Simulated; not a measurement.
# CsCl2O2H4, a composed functional: a self-consistent calculation at fixed positions

Program: an electronic-structure code (development build), plane waves with its own PAW datasets. The cell is a known structure type with other elements put in, at an estimated volume. It was generated, and needn't be a real material.

## Input

Lengths are in Å, energies in eV and positions fractional. Keys for the starting density, mixing and convergence are left out.

```yaml
crystal:
  lattice:
    - [3.966429, 4.589657, 0.0]
    - [3.966429, -4.589657, 0.0]
    - [0.610108, 0.0, -3.869558]
  atoms:
    - { symbol: Cs, position: [0.0, 0.0, 0.0] }
    - { symbol: Cl, position: [0.2441, 0.2441, 0.4297] }
    - { symbol: Cl, position: [0.7559, 0.7559, 0.5703] }
    - { symbol: O, position: [0.2363, 0.7637, 0.0] }
    - { symbol: O, position: [0.7637, 0.2363, 0.0] }
    - { symbol: H, position: [0.390414, 0.770499, 0.852232] }
    - { symbol: H, position: [0.229501, 0.609586, 0.147768] }
    - { symbol: H, position: [0.609586, 0.229501, 0.147768] }
    - { symbol: H, position: [0.770499, 0.390414, 0.852232] }
kpoints:
  mp_grid: { grid: [3, 3, 5], shift: [0.0, 0.0, 0.5] }
magnetization:
  spin_polarized: false
scf:
  occupations: { method: fermi_dirac, width: 0.0547 }
  lower_state_search: "off"
hamiltonian:
  pseudopotentials: { kind: paw }
  xc: { exchange: r2scan, correlation: pbe }
basis:
  ecutwfc: 500
```

## Result

- Free energy: -9052.3757 eV per cell, -1005.8195 eV per atom (its zero depends on the PAW datasets)
- Energy extrapolated to zero smearing: -9052.3460 eV per cell
- Valence electrons: 39
- k-points at the start of the run: 16
- Spin: not polarised

Electrons near each atom are the smooth valence density's integral over a sphere (radii in Å: Cs 1.40, Cl 1.28, O 0.95, H 0.66). The spheres may overlap, only waves up to 11 Å⁻¹ are summed, and the values aren't ionic charges.

| Atom | Electrons |
|---|---|
| Cs 1 | 7.01 |
| Cl 2 | 6.26 |
| Cl 3 | 6.26 |
| O 4 | 5.95 |
| O 5 | 5.95 |
| H 6 | 0.87 |
| H 7 | 0.87 |
| H 8 | 0.87 |
| H 9 | 0.87 |

Long-wave Fourier components of the smooth valence density, as its integral over the cell times exp(-iG·r), in electrons:

| h k l | d, Å | Re | Im |
|---|---|---|---|
| 0 1 0 | 5.960 | 6.99 | 0.00 |
| 1 0 0 | 5.960 | 6.99 | 0.00 |
| 1 -1 0 | 4.590 | 3.53 | 0.00 |
| 1 1 0 | 3.918 | 6.66 | 0.00 |
| 0 0 1 | 3.870 | 7.66 | 0.00 |
| 0 1 1 | 3.437 | 0.04 | 0.00 |
| 1 0 1 | 3.437 | 0.04 | 0.00 |
| 0 1 -1 | 3.083 | 6.71 | 0.00 |
| 1 0 -1 | 3.083 | 6.71 | 0.00 |
| 1 1 1 | 2.996 | 19.8 | 0.00 |
| 0 2 0 | 2.980 | -13.7 | 0.00 |
| 2 0 0 | 2.980 | -13.7 | 0.00 |
| 1 -1 1 | 2.958 | -13.0 | 0.00 |
| 1 -1 -1 | 2.958 | -13.0 | 0.00 |

This state isn't known to be the ground state.
